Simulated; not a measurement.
# Ca4Sb4Zn2, revPBE: a self-consistent calculation at fixed positions

Program: an electronic-structure code (development build), plane waves with its own PAW datasets. The cell is a known structure type with other elements put in, at an estimated volume, with no exact symmetry. It was generated, and needn't be a real material.

## Input

Lengths are in Å, energies in eV and positions fractional. Keys for the starting density, mixing and convergence are left out.

```yaml
crystal:
  lattice:
    - [0.00423646, -0.00140716, 6.57818895]
    - [6.66870561, -3.392336, 3.2941234]
    - [6.66768994, 3.39866673, -3.28551965]
  atoms:
    - { symbol: Ca, position: [0.316582, 0.023616, 0.66534] }
    - { symbol: Ca, position: [0.676554, 0.942213, 0.330809] }
    - { symbol: Ca, position: [0.147852, 0.732262, 0.062258] }
    - { symbol: Ca, position: [0.819334, 0.368616, 0.93576] }
    - { symbol: Sb, position: [0.298014, 0.827387, 0.393032] }
    - { symbol: Sb, position: [0.690298, 0.21589, 0.577068] }
    - { symbol: Sb, position: [0.245221, 0.354363, 0.827695] }
    - { symbol: Sb, position: [0.761922, 0.60001, 0.153767] }
    - { symbol: Zn, position: [0.173853, 0.559828, 0.456405] }
    - { symbol: Zn, position: [0.700181, 0.514223, 0.498954] }
kpoints:
  mp_grid: { grid: [4, 3, 3], shift: [0.0, 0.0, 0.0] }
magnetization:
  spin_polarized: false
scf:
  occupations: { method: tetrahedron }
  lower_state_search: "off"
hamiltonian:
  pseudopotentials: { kind: paw }
  xc: revpbe
basis:
  ecutwfc: 420
```

## Result

- Free energy: -39893.9443 eV per cell, -3989.3944 eV per atom (its zero depends on the PAW datasets)
- Valence electrons: 124
- k-points at the start of the run: 19
- Spin: not polarised

Electrons near each atom are the smooth valence density's integral over a sphere (radii in Å: Ca 1.40, Sb 1.40, Zn 1.40). The spheres may overlap, only waves up to 11 Å⁻¹ are summed, and the values aren't ionic charges.

| Atom | Electrons |
|---|---|
| Ca 1 | 8.36 |
| Ca 2 | 8.37 |
| Ca 3 | 8.40 |
| Ca 4 | 8.38 |
| Sb 5 | 13.41 |
| Sb 6 | 13.27 |
| Sb 7 | 13.18 |
| Sb 8 | 13.23 |
| Zn 9 | 11.37 |
| Zn 10 | 11.65 |

Long-wave Fourier components of the smooth valence density, as its integral over the cell times exp(-iG·r), in electrons:

| h k l | d, Å | Re | Im |
|---|---|---|---|
| 0 1 1 | 6.668 | 28.9 | -1.39 |
| 0 0 1 | 6.053 | -22.3 | -4.22 |
| 0 1 0 | 6.048 | -21.1 | 4.84 |
| 1 1 0 | 5.903 | 0.95 | -7.37 |
| 1 0 -1 | 5.896 | 3.96 | 1.99 |
| 1 1 -1 | 4.726 | -8.43 | 0.30 |
| 1 0 0 | 4.723 | -3.86 | 0.98 |
| 1 1 1 | 3.857 | -16.4 | -3.66 |
| 1 2 0 | 3.856 | 13.0 | 5.62 |
| 1 0 -2 | 3.855 | -17.8 | 6.71 |
| 1 -1 -1 | 3.852 | 19.4 | -6.11 |
| 0 1 2 | 3.721 | -18.9 | 0.85 |
| 0 2 1 | 3.718 | -22.9 | 3.23 |
| 1 2 1 | 3.686 | 3.94 | 13.1 |

This state isn't known to be the ground state.
